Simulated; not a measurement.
# Co2La2Bi4, PBE with spin-orbit coupling: a self-consistent calculation at fixed positions

Program: an electronic-structure code (development build), plane waves with its own PAW datasets. The cell is a known structure type with other elements put in, at an estimated volume. It was generated, and needn't be a real material.

## Input

Lengths are in Å, energies in eV and positions fractional. Keys for the starting density, mixing and convergence are left out.

```yaml
crystal:
  lattice:
    - [4.639016, 0.0, 0.0]
    - [2.319508, -5.308165, 0.0]
    - [0.0, 0.0, -8.229545]
  atoms:
    - { symbol: Co, position: [0.78927, 0.42146, 0.75], spin: 3, spin_axis: [0.0, 0.0, -1.0] }
    - { symbol: Co, position: [0.21073, 0.57854, 0.25], spin: -3, spin_axis: [0.0, 0.0, -1.0] }
    - { symbol: La, position: [0.06437, 0.87126, 0.75] }
    - { symbol: La, position: [0.93563, 0.12874, 0.25] }
    - { symbol: Bi, position: [0.35174, 0.29652, 0.94903] }
    - { symbol: Bi, position: [0.64826, 0.70348, 0.44903] }
    - { symbol: Bi, position: [0.64826, 0.70348, 0.05097] }
    - { symbol: Bi, position: [0.35174, 0.29652, 0.55097] }
kpoints:
  mp_grid: { grid: [4, 4, 3], shift: [0.0, 0.0, 0.0] }
magnetization:
  noncollinear: true
  spin_orbit: true
scf:
  occupations: { method: fermi_dirac, width: 0.0527 }
hamiltonian:
  pseudopotentials: { kind: paw_fr }
  xc: pbe
basis:
  ecutwfc: 420
```

## Result

- Free energy: -72518.7016 eV per cell, -9064.8377 eV per atom (its zero depends on the PAW datasets)
- Energy extrapolated to zero smearing: -72518.6725 eV per cell
- Valence electrons: 116
- k-points at the start of the run: 48 (the crystal's symmetry wasn't imposed)
- Spin: spinor wavefunctions
- Total spin moment of the cell: about (0.0, 0.0, 0.0) μB

Electrons near each atom are the smooth valence density's integral over a sphere (radii in Å: Co 1.39, La 1.40, Bi 1.40). The spheres may overlap, only waves up to 11 Å⁻¹ are summed, and the values aren't ionic charges. The spin moments are the program's own, under a smooth weight round each atom that overlaps its neighbours', so an atom can show some of a neighbour's spin and they needn't add up to the total.

| Atom | Electrons | Spin moment (x, y, z), μB |
|---|---|---|
| Co 1 | 16.42 | 0.00, 0.05, -0.89 |
| Co 2 | 16.42 | 0.00, -0.05, 0.89 |
| La 3 | 8.22 | 0.00, 0.00, 0.05 |
| La 4 | 8.22 | 0.00, 0.00, -0.05 |
| Bi 5 | 12.96 | 0.00, 0.00, -0.01 |
| Bi 6 | 12.96 | 0.00, 0.00, 0.01 |
| Bi 7 | 12.96 | 0.00, 0.00, 0.01 |
| Bi 8 | 12.96 | 0.00, 0.00, -0.01 |

Long-wave Fourier components of the smooth valence density, as its integral over the cell times exp(-iG·r), in electrons:

| h k l | d, Å | Re | Im |
|---|---|---|---|
| 0 1 0 | 5.308 | -30.3 | 0.00 |
| 0 1 1 | 4.461 | 17.6 | 0.00 |
| 0 1 -1 | 4.461 | -17.6 | 0.00 |
| 1 0 0 | 4.251 | -6.63 | 0.00 |
| 1 1 0 | 4.251 | -6.63 | 0.00 |
| 0 0 2 | 4.115 | -7.70 | 0.00 |
| 1 0 1 | 3.777 | -12.9 | 0.00 |
| 1 0 -1 | 3.777 | 12.9 | 0.00 |
| 1 1 1 | 3.777 | 12.9 | 0.00 |
| 1 1 -1 | 3.777 | -12.9 | 0.00 |
| 0 1 2 | 3.252 | 9.01 | 0.00 |
| 0 1 -2 | 3.252 | 9.01 | 0.00 |
| 1 0 2 | 2.957 | -28.2 | 0.00 |
| 1 0 -2 | 2.957 | -28.2 | 0.00 |

This state isn't known to be the ground state.
